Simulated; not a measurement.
# CuO2CaBr2, a composed functional: a self-consistent calculation at fixed positions

Program: an electronic-structure code (development build), plane waves with its own PAW datasets. The cell is a crystal's, with a point defect. It was generated, and needn't be a real material.

## Input

Lengths are in Å, energies in eV and positions fractional. Keys for the starting density, mixing and convergence are left out.

```yaml
crystal:
  lattice:
    - [-0.001647, 3.895258, 0.001515]
    - [3.89232, -0.001647, 0.00203]
    - [1.940815, 1.943431, -8.669976]
  atoms:
    - { symbol: Cu, position: [0.97879, 0.006837, 0.016232], spin: 1.0 }
    - { symbol: O, position: [0.441439, 0.007742, 0.997998] }
    - { symbol: O, position: [0.968619, 0.505238, 0.014605] }
    - { symbol: Ca, position: [0.386435, 0.414603, 0.203568] }
    - { symbol: Br, position: [0.213999, 0.145549, 0.670235] }
    - { symbol: Br, position: [0.78777, 0.790076, 0.355326] }
kpoints:
  mp_grid: { grid: [5, 5, 2], shift: [0, 0, 0] }
magnetization:
  spin_polarized: true
scf:
  occupations: { method: fermi_dirac, width: 0.024 }
hamiltonian:
  pseudopotentials: { kind: paw }
  xc:
    exchange: pbe
    correlation: pbe
    exx: { coeff: 0.317, omega: 0.184 }
basis:
  ecutwfc: 420
```

## Result

- Free energy: -15146.4713 eV per cell, -2524.4119 eV per atom (its zero depends on the PAW datasets)
- Energy extrapolated to zero smearing: -15146.4713 eV per cell
- Valence electrons: 55
- k-points at the start of the run: 26
- Spin: collinear
- Total spin moment of the cell: about -1.0 μB

Electrons near each atom are the smooth valence density's integral over a sphere (radii in Å: Cu 1.40, O 0.95, Ca 1.40, Br 1.40). The spheres may overlap, only waves up to 11 Å⁻¹ are summed, and the values aren't ionic charges. The spin moments are the program's own, from other spheres that don't overlap.

| Atom | Electrons | Spin moment, μB |
|---|---|---|
| Cu 1 | 19.10 | 0.69 |
| O 2 | 5.50 | -0.64 |
| O 3 | 5.64 | -0.13 |
| Ca 4 | 8.38 | 0.00 |
| Br 5 | 5.79 | -0.69 |
| Br 6 | 6.14 | -0.01 |

Long-wave Fourier components of the smooth valence density, as its integral over the cell times exp(-iG·r), in electrons:

| h k l | d, Å | Re | Im |
|---|---|---|---|
| 0 0 1 | 8.672 | 25.4 | -10.3 |
| 0 0 2 | 4.336 | 16.9 | -7.43 |
| 1 0 0 | 3.801 | 12.9 | -2.87 |
| 1 0 1 | 3.800 | 16.2 | 2.12 |
| 0 1 0 | 3.799 | 13.2 | -3.28 |
| 0 1 1 | 3.797 | 14.6 | 3.07 |
| 1 0 -1 | 3.232 | 11.0 | -2.58 |
| 0 1 -1 | 3.230 | 9.84 | -7.18 |
| 1 0 2 | 3.229 | 10.6 | 3.82 |
| 0 1 2 | 3.227 | 10.4 | 2.25 |
| 0 0 3 | 2.891 | 22.6 | -3.01 |
| 1 -1 0 | 2.755 | 15.1 | -0.23 |
| 1 1 1 | 2.752 | 15.5 | -1.52 |
| 1 -1 1 | 2.625 | 6.61 | -5.47 |

This state isn't known to be the ground state.
